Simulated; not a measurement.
# Ho2Ag2Sn2Pt, PBE: a self-consistent calculation at fixed positions

Program: an electronic-structure code (development build), plane waves with its own PAW datasets. The cell is a crystal's, with a point defect. It was generated, and needn't be a real material.

## Input

Lengths are in Å, energies in eV and positions fractional. Keys for the starting density, mixing and convergence are left out.

```yaml
crystal:
  lattice:
    - [2.361823, 4.085673, 0.146825]
    - [-2.287104, 4.042533, 0.108082]
    - [0.060676, 0.23049, 7.49698]
  atoms:
    - { symbol: Ho, position: [0.016888, 0.034126, 0.002359] }
    - { symbol: Ho, position: [0.977545, 0.030483, 0.503266] }
    - { symbol: Ag, position: [0.31684, 0.379745, 0.691817] }
    - { symbol: Ag, position: [0.684475, 0.674776, 0.196807] }
    - { symbol: Sn, position: [0.32945, 0.356532, 0.284335] }
    - { symbol: Sn, position: [0.643456, 0.662693, 0.758189] }
    - { symbol: Pt, position: [0.311253, 0.368679, 0.002019] }
kpoints:
  mp_grid: { grid: [5, 5, 3], shift: [0.5, 0.5, 0.5] }
magnetization:
  spin_polarized: false
scf:
  occupations: { method: fermi_dirac }
  lower_state_search: "off"
hamiltonian:
  pseudopotentials: { kind: paw }
  xc: pbe
basis:
  ecutwfc: 420
```

## Result

- Free energy: -62385.6858 eV per cell, -8912.2408 eV per atom (its zero depends on the PAW datasets)
- Energy extrapolated to zero smearing: -62384.9911 eV per cell
- Valence electrons: 126
- k-points at the start of the run: 38
- Spin: not polarised

Electrons near each atom are the smooth valence density's integral over a sphere (radii in Å: Ho 1.40, Ag 1.40, Sn 1.40, Pt 1.40). The spheres may overlap, only waves up to 11 Å⁻¹ are summed, and the values aren't ionic charges.

| Atom | Electrons |
|---|---|
| Ho 1 | 19.25 |
| Ho 2 | 18.99 |
| Ag 3 | 18.51 |
| Ag 4 | 18.21 |
| Sn 5 | 13.01 |
| Sn 6 | 12.43 |
| Pt 7 | 17.79 |

Long-wave Fourier components of the smooth valence density, as its integral over the cell times exp(-iG·r), in electrons:

| h k l | d, Å | Re | Im |
|---|---|---|---|
| 0 0 1 | 7.485 | 14.0 | -0.03 |
| 1 0 0 | 4.064 | 3.53 | -12.9 |
| 1 1 0 | 4.058 | 3.57 | 8.71 |
| 0 1 0 | 4.003 | -7.00 | -12.6 |
| 0 0 2 | 3.743 | 3.59 | -15.0 |
| 1 1 1 | 3.663 | -12.2 | 1.40 |
| 1 0 1 | 3.641 | 4.93 | -5.78 |
| 0 1 1 | 3.555 | -0.35 | -2.50 |
| 1 0 -1 | 3.507 | -12.3 | -3.06 |
| 0 1 -1 | 3.505 | -11.5 | 2.46 |
| 1 1 -1 | 3.478 | -1.21 | -7.84 |
| 1 1 2 | 2.840 | 35.2 | 9.24 |
| 1 0 2 | 2.817 | 39.0 | -6.02 |
| 0 1 2 | 2.757 | 39.6 | -9.76 |

This state isn't known to be the ground state.
